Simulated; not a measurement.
# Hg2In4S8, r2SCAN: a self-consistent calculation at fixed positions

Program: an electronic-structure code (development build), plane waves with its own PAW datasets. The cell matches entry 9012324 of the Crystallography Open Database, at 1.046 times its volume per atom.

## Input

Lengths are in Å, energies in eV and positions fractional. Keys for the starting density, mixing and convergence are left out.

```yaml
crystal:
  lattice:
    - [0.0, 5.487682, 5.487682]
    - [5.487682, 0.0, 5.487682]
    - [5.487682, 5.487682, 0.0]
  atoms:
    - { symbol: Hg, position: [0.0, 0.0, 0.0] }
    - { symbol: Hg, position: [0.25, 0.25, 0.25] }
    - { symbol: In, position: [0.625, 0.625, 0.625] }
    - { symbol: In, position: [0.125, 0.625, 0.625] }
    - { symbol: In, position: [0.625, 0.625, 0.125] }
    - { symbol: In, position: [0.625, 0.125, 0.625] }
    - { symbol: S, position: [0.388, 0.388, 0.388] }
    - { symbol: S, position: [0.414, 0.862, 0.862] }
    - { symbol: S, position: [0.388, 0.388, 0.836] }
    - { symbol: S, position: [0.862, 0.414, 0.862] }
    - { symbol: S, position: [0.836, 0.388, 0.388] }
    - { symbol: S, position: [0.862, 0.862, 0.862] }
    - { symbol: S, position: [0.388, 0.836, 0.388] }
    - { symbol: S, position: [0.862, 0.862, 0.414] }
kpoints:
  mp_grid: { grid: [3, 3, 3], shift: [0.0, 0.0, 0.0] }
magnetization:
  spin_polarized: false
scf:
  occupations: { method: cold, width: 0.1145 }
  lower_state_search: "off"
hamiltonian:
  pseudopotentials: { kind: paw }
  xc: r2scan
basis:
  ecutwfc: 500
```

## Result

- Free energy: -57358.2569 eV per cell, -4097.0183 eV per atom (its zero depends on the PAW datasets)
- Energy extrapolated to zero smearing: -57358.2569 eV per cell
- Valence electrons: 140
- k-points at the start of the run: 4
- Spin: not polarised

Electrons near each atom are the smooth valence density's integral over a sphere (radii in Å: Hg 1.40, In 1.40, S 1.32). The spheres may overlap, only waves up to 11 Å⁻¹ are summed, and the values aren't ionic charges.

| Atom | Electrons |
|---|---|
| Hg 1 | 18.48 |
| Hg 2 | 18.48 |
| In 3 | 11.40 |
| In 4 | 11.40 |
| In 5 | 11.40 |
| In 6 | 11.40 |
| S 7 | 5.36 |
| S 8 | 5.36 |
| S 9 | 5.36 |
| S 10 | 5.36 |
| S 11 | 5.36 |
| S 12 | 5.36 |
| S 13 | 5.36 |
| S 14 | 5.36 |

Long-wave Fourier components of the smooth valence density, as its integral over the cell times exp(-iG·r), in electrons:

| h k l | d, Å | Re | Im |
|---|---|---|---|
| 0 0 1 | 6.337 | -1.49 | 1.49 |
| 0 1 0 | 6.337 | -1.49 | 1.49 |
| 1 0 0 | 6.337 | -1.49 | 1.49 |
| 1 1 1 | 6.337 | -1.49 | -1.49 |
| 0 1 -1 | 3.880 | 30.4 | 0.00 |
| 1 0 -1 | 3.880 | 30.4 | 0.00 |
| 1 1 2 | 3.880 | 30.4 | 0.00 |
| 1 2 1 | 3.880 | 30.4 | 0.00 |
| 1 -1 0 | 3.880 | 30.4 | 0.00 |
| 2 1 1 | 3.880 | 30.4 | 0.00 |
| 0 1 2 | 3.309 | 24.2 | 24.2 |
| 0 2 1 | 3.309 | 24.2 | 24.2 |
| 1 0 2 | 3.309 | 24.2 | 24.2 |
| 1 1 -1 | 3.309 | 24.2 | -24.2 |

This state isn't known to be the ground state.
